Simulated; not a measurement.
# TmRh2Ge2, a composed functional: a self-consistent calculation at fixed positions

Program: an electronic-structure code (development build), plane waves with its own PAW datasets. The cell is strained, with displaced atoms. It was generated, and needn't be a real material.

## Input

Lengths are in Å, energies in eV and positions fractional. Keys for the starting density, mixing and convergence are left out.

```yaml
crystal:
  lattice:
    - [-0.05364, 4.164524, 0.045171]
    - [4.14373, -0.05364, 0.033257]
    - [2.00359, 1.999137, -5.094778]
  atoms:
    - { symbol: Tm, position: [0.987541, 0.011689, 0.012435] }
    - { symbol: Rh, position: [0.751453, 0.248425, 0.521049] }
    - { symbol: Rh, position: [0.218356, 0.707709, 0.516737] }
    - { symbol: Ge, position: [0.353178, 0.382772, 0.241932] }
    - { symbol: Ge, position: [0.651823, 0.599364, 0.723307] }
kpoints:
  mp_grid: { grid: [5, 5, 4], shift: [0.5, 0.5, 0.5] }
magnetization:
  spin_polarized: false
scf:
  occupations: { method: gaussian, width: 0.164 }
  lower_state_search: "off"
hamiltonian:
  pseudopotentials: { kind: paw }
  xc:
    exchange: { pbe: { weight: 1.0, kappa: 0.7, mu: 0.1973 } }
    correlation: pbesol
basis:
  ecutwfc: 420
```

## Result

- Free energy: -34260.2870 eV per cell, -6852.0574 eV per atom (its zero depends on the PAW datasets)
- Energy extrapolated to zero smearing: -34260.1813 eV per cell
- Valence electrons: 85
- k-points at the start of the run: 50
- Spin: not polarised

Electrons near each atom are the smooth valence density's integral over a sphere (radii in Å: Tm 1.40, Rh 1.40, Ge 1.40). The spheres may overlap, only waves up to 11 Å⁻¹ are summed, and the values aren't ionic charges.

| Atom | Electrons |
|---|---|
| Tm 1 | 20.88 |
| Rh 2 | 16.67 |
| Rh 3 | 16.59 |
| Ge 4 | 13.31 |
| Ge 5 | 13.91 |

Long-wave Fourier components of the smooth valence density, as its integral over the cell times exp(-iG·r), in electrons:

| h k l | d, Å | Re | Im |
|---|---|---|---|
| 0 0 1 | 5.133 | -10.4 | 1.73 |
| 1 0 0 | 3.888 | 7.53 | 1.85 |
| 0 1 0 | 3.864 | -2.45 | -2.75 |
| 1 0 1 | 3.828 | -1.97 | -1.49 |
| 0 1 1 | 3.820 | 8.66 | -4.72 |
| 1 -1 0 | 2.975 | 12.8 | 1.93 |
| 1 1 1 | 2.899 | 14.1 | -0.60 |
| 1 0 -1 | 2.672 | 27.8 | 0.02 |
| 0 1 -1 | 2.660 | 28.9 | -0.02 |
| 0 1 2 | 2.617 | 25.6 | 1.07 |
| 1 0 2 | 2.615 | 28.8 | 0.95 |
| 1 -1 -1 | 2.579 | 27.1 | 5.70 |
| 1 -1 1 | 2.570 | 36.0 | -1.77 |
| 0 0 2 | 2.566 | 14.8 | -10.4 |

This state isn't known to be the ground state.
